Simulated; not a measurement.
# WC, a composed functional: a self-consistent calculation at fixed positions

Program: an electronic-structure code (development build), plane waves with its own PAW datasets. The cell matches entry 2102298 of the Crystallography Open Database, at 1.032 times its volume per atom.

## Input

Lengths are in Å, energies in eV and positions fractional. Keys for the starting density, mixing and convergence are left out.

```yaml
crystal:
  lattice:
    - [2.92881644, 0.0, 0.0]
    - [-1.46440822, 2.53643448, 0.0]
    - [0.0, 0.0, 2.85908031]
  atoms:
    - { symbol: W, position: [0.0, 0.0, 0.0] }
    - { symbol: C, position: [0.66667, 0.33333, 0.5] }
kpoints:
  mp_grid: { grid: [7, 7, 6], shift: [0.0, 0.0, 0.5] }
magnetization:
  spin_polarized: false
scf:
  occupations: { method: fermi_dirac }
  lower_state_search: "off"
hamiltonian:
  pseudopotentials: { kind: paw }
  xc: { exchange: rpbe, correlation: vwn5 }
basis:
  ecutwfc: 420
```

## Result

- Free energy: -10741.5068 eV per cell, -5370.7534 eV per atom (its zero depends on the PAW datasets)
- Energy extrapolated to zero smearing: -10741.5007 eV per cell
- Valence electrons: 18
- k-points at the start of the run: 24
- Spin: not polarised

Electrons near each atom are the smooth valence density's integral over a sphere (radii in Å: W 1.40, C 1.06). The spheres may overlap, only waves up to 11 Å⁻¹ are summed, and the values aren't ionic charges.

| Atom | Electrons |
|---|---|
| W 1 | 12.88 |
| C 2 | 4.10 |

Long-wave Fourier components of the smooth valence density, as its integral over the cell times exp(-iG·r), in electrons:

| h k l | d, Å | Re | Im |
|---|---|---|---|
| 0 0 1 | 2.859 | 4.64 | 0.00 |
| 1 0 0 | 2.536 | 4.91 | 1.68 |
| 1 -1 0 | 2.536 | 4.91 | -1.68 |
| 0 1 0 | 2.536 | 4.91 | -1.68 |
| 0 1 1 | 1.897 | 4.02 | 0.98 |
| 0 1 -1 | 1.897 | 4.02 | 0.98 |
| 1 0 1 | 1.897 | 4.02 | -0.98 |
| 1 0 -1 | 1.897 | 4.02 | -0.98 |
| 1 -1 1 | 1.897 | 4.02 | 0.98 |
| 1 -1 -1 | 1.897 | 4.02 | 0.98 |
| 2 -1 0 | 1.464 | 2.13 | 0.00 |
| 1 1 0 | 1.464 | 2.13 | 0.00 |
| 1 -2 0 | 1.464 | 2.13 | 0.00 |
| 0 0 2 | 1.429 | 1.94 | 0.00 |

This state isn't known to be the ground state.
